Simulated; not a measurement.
# Ca5Si10, r2SCAN: a self-consistent calculation at fixed positions

Program: an electronic-structure code (development build), plane waves with its own PAW datasets. The cell is a slab in vacuum. It was generated, and needn't be a real material.

## Input

Lengths are in Å, energies in eV and positions fractional. Keys for the starting density, mixing and convergence are left out.

```yaml
crystal:
  lattice:
    - [3.746873, 0.0, 0.0]
    - [-1.859821, 3.27713, 0.0]
    - [0.0, 0.0, 38.010401]
  atoms:
    - { symbol: Ca, position: [0.944603, 0.945756, 0.067473] }
    - { symbol: Ca, position: [0.912566, 0.019194, 0.211161] }
    - { symbol: Ca, position: [0.916796, 0.978297, 0.347361] }
    - { symbol: Ca, position: [0.933115, 0.967625, 0.49421] }
    - { symbol: Ca, position: [0.896928, 0.958373, 0.638453] }
    - { symbol: Si, position: [0.392998, 0.740433, 0.124246] }
    - { symbol: Si, position: [0.300406, 0.724288, 0.270753] }
    - { symbol: Si, position: [0.269019, 0.683361, 0.405426] }
    - { symbol: Si, position: [0.247864, 0.691899, 0.555099] }
    - { symbol: Si, position: [0.13212, 0.589635, 0.692712] }
    - { symbol: Si, position: [0.594927, 0.221405, 0.020002] }
    - { symbol: Si, position: [0.637254, 0.360631, 0.158155] }
    - { symbol: Si, position: [0.586588, 0.344456, 0.301211] }
    - { symbol: Si, position: [0.511036, 0.335375, 0.434719] }
    - { symbol: Si, position: [0.530517, 0.336709, 0.579826] }
kpoints:
  mp_grid: { grid: [6, 6, 1], shift: [0.0, 0.0, 0.0] }
magnetization:
  spin_polarized: false
scf:
  occupations: { method: fermi_dirac }
  lower_state_search: "off"
hamiltonian:
  pseudopotentials: { kind: paw }
  xc: r2scan
basis:
  ecutwfc: 500
```

## Result

- Free energy: -15497.0468 eV per cell, -1033.1365 eV per atom (its zero depends on the PAW datasets)
- Energy extrapolated to zero smearing: -15496.9232 eV per cell
- Valence electrons: 90
- k-points at the start of the run: 20
- Spin: not polarised

Electrons near each atom are the smooth valence density's integral over a sphere (radii in Å: Ca 1.40, Si 1.40). The spheres may overlap, only waves up to 11 Å⁻¹ are summed, and the values aren't ionic charges.

| Atom | Electrons |
|---|---|
| Ca 1 | 8.57 |
| Ca 2 | 8.45 |
| Ca 3 | 8.54 |
| Ca 4 | 8.40 |
| Ca 5 | 8.47 |
| Si 6 | 3.28 |
| Si 7 | 3.35 |
| Si 8 | 3.42 |
| Si 9 | 3.50 |
| Si 10 | 2.74 |
| Si 11 | 2.83 |
| Si 12 | 3.34 |
| Si 13 | 3.50 |
| Si 14 | 3.41 |
| Si 15 | 3.51 |

Long-wave Fourier components of the smooth valence density, as its integral over the cell times exp(-iG·r), in electrons:

| h k l | d, Å | Re | Im |
|---|---|---|---|
| 0 0 1 | 38.010 | -19.0 | -25.8 |
| 0 0 2 | 19.005 | 4.23 | -18.6 |
| 0 0 3 | 12.670 | 6.75 | -1.79 |
| 0 0 4 | 9.503 | -4.62 | -4.55 |
| 0 0 5 | 7.602 | -1.99 | -9.52 |
| 0 0 6 | 6.335 | 7.65 | -6.11 |
| 0 0 7 | 5.430 | -18.3 | -6.65 |
| 0 0 8 | 4.751 | -1.61 | 4.63 |
| 0 0 9 | 4.223 | -0.35 | 4.17 |
| 0 0 10 | 3.801 | -2.17 | -1.45 |
| 0 0 11 | 3.455 | -2.04 | 0.85 |
| 0 1 0 | 3.277 | 23.6 | 5.01 |
| 0 1 1 | 3.265 | -4.07 | -9.86 |
| 0 1 -1 | 3.265 | -3.25 | 5.82 |

This state isn't known to be the ground state.
